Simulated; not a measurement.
# Ti2C2S2, PBE: a self-consistent calculation at fixed positions

Program: an electronic-structure code (development build), plane waves with its own PAW datasets. The cell is a known structure type with other elements put in, at an estimated volume. It was generated, and needn't be a real material.

## Input

Lengths are in Å, energies in eV and positions fractional. Keys for the starting density, mixing and convergence are left out.

```yaml
crystal:
  lattice:
    - [0.0, 0.0, 4.361674]
    - [3.173637, 0.0, 0.0]
    - [1.586819, 5.483247, -2.180837]
  atoms:
    - { symbol: Ti, position: [0.6232, 0.8768, 0.2464], spin: 1, spin_axis: [0.38295, 0.1607, 0.90968] }
    - { symbol: Ti, position: [0.3768, 0.1232, 0.7536], spin: 1, spin_axis: [0.78887, 0.43508, -0.43403] }
    - { symbol: C, position: [0.235, 0.5, 0.0] }
    - { symbol: C, position: [0.765, 0.5, 0.0] }
    - { symbol: S, position: [0.212, 0.788, 0.424] }
    - { symbol: S, position: [0.788, 0.212, 0.576] }
kpoints:
  mp_grid: { grid: [5, 6, 4], shift: [0.0, 0.5, 0.0] }
magnetization:
  noncollinear: true
  spin_orbit: false
scf:
  occupations: { method: fermi_dirac }
hamiltonian:
  pseudopotentials: { kind: paw }
  xc: pbe
basis:
  ecutwfc: 420
```

## Result

- Free energy: -7304.2214 eV per cell, -1217.3702 eV per atom (its zero depends on the PAW datasets)
- Energy extrapolated to zero smearing: -7304.1565 eV per cell
- Valence electrons: 44
- k-points at the start of the run: 60
- Spin: spinor wavefunctions, with every site's spin moment under 0.01 μB

Electrons near each atom are the smooth valence density's integral over a sphere (radii in Å: Ti 1.40, C 1.06, S 1.32). The spheres may overlap, only waves up to 11 Å⁻¹ are summed, and the values aren't ionic charges.

| Atom | Electrons |
|---|---|
| Ti 1 | 11.32 |
| Ti 2 | 11.32 |
| C 3 | 3.37 |
| C 4 | 3.37 |
| S 5 | 5.58 |
| S 6 | 5.58 |

Long-wave Fourier components of the smooth valence density, as its integral over the cell times exp(-iG·r), in electrons:

| h k l | d, Å | Re | Im |
|---|---|---|---|
| 0 0 1 | 5.483 | -1.06 | 0.00 |
| 1 0 0 | 4.053 | -10.3 | 0.00 |
| 1 0 -1 | 4.053 | -10.3 | 0.00 |
| 0 1 1 | 3.049 | 7.25 | 0.00 |
| 0 1 0 | 3.049 | 7.25 | 0.00 |
| 1 0 1 | 2.802 | 6.75 | 0.00 |
| 1 0 -2 | 2.802 | 6.75 | 0.00 |
| 0 0 2 | 2.742 | -6.85 | 0.00 |
| 1 1 0 | 2.566 | -9.13 | 0.00 |
| 1 -1 -1 | 2.566 | -9.13 | 0.00 |
| 0 1 2 | 2.397 | -13.4 | 0.00 |
| 0 1 -1 | 2.397 | -13.4 | 0.00 |
| 1 1 1 | 2.324 | -3.10 | 0.00 |
| 1 1 -1 | 2.324 | -3.10 | 0.00 |

This state isn't known to be the ground state.
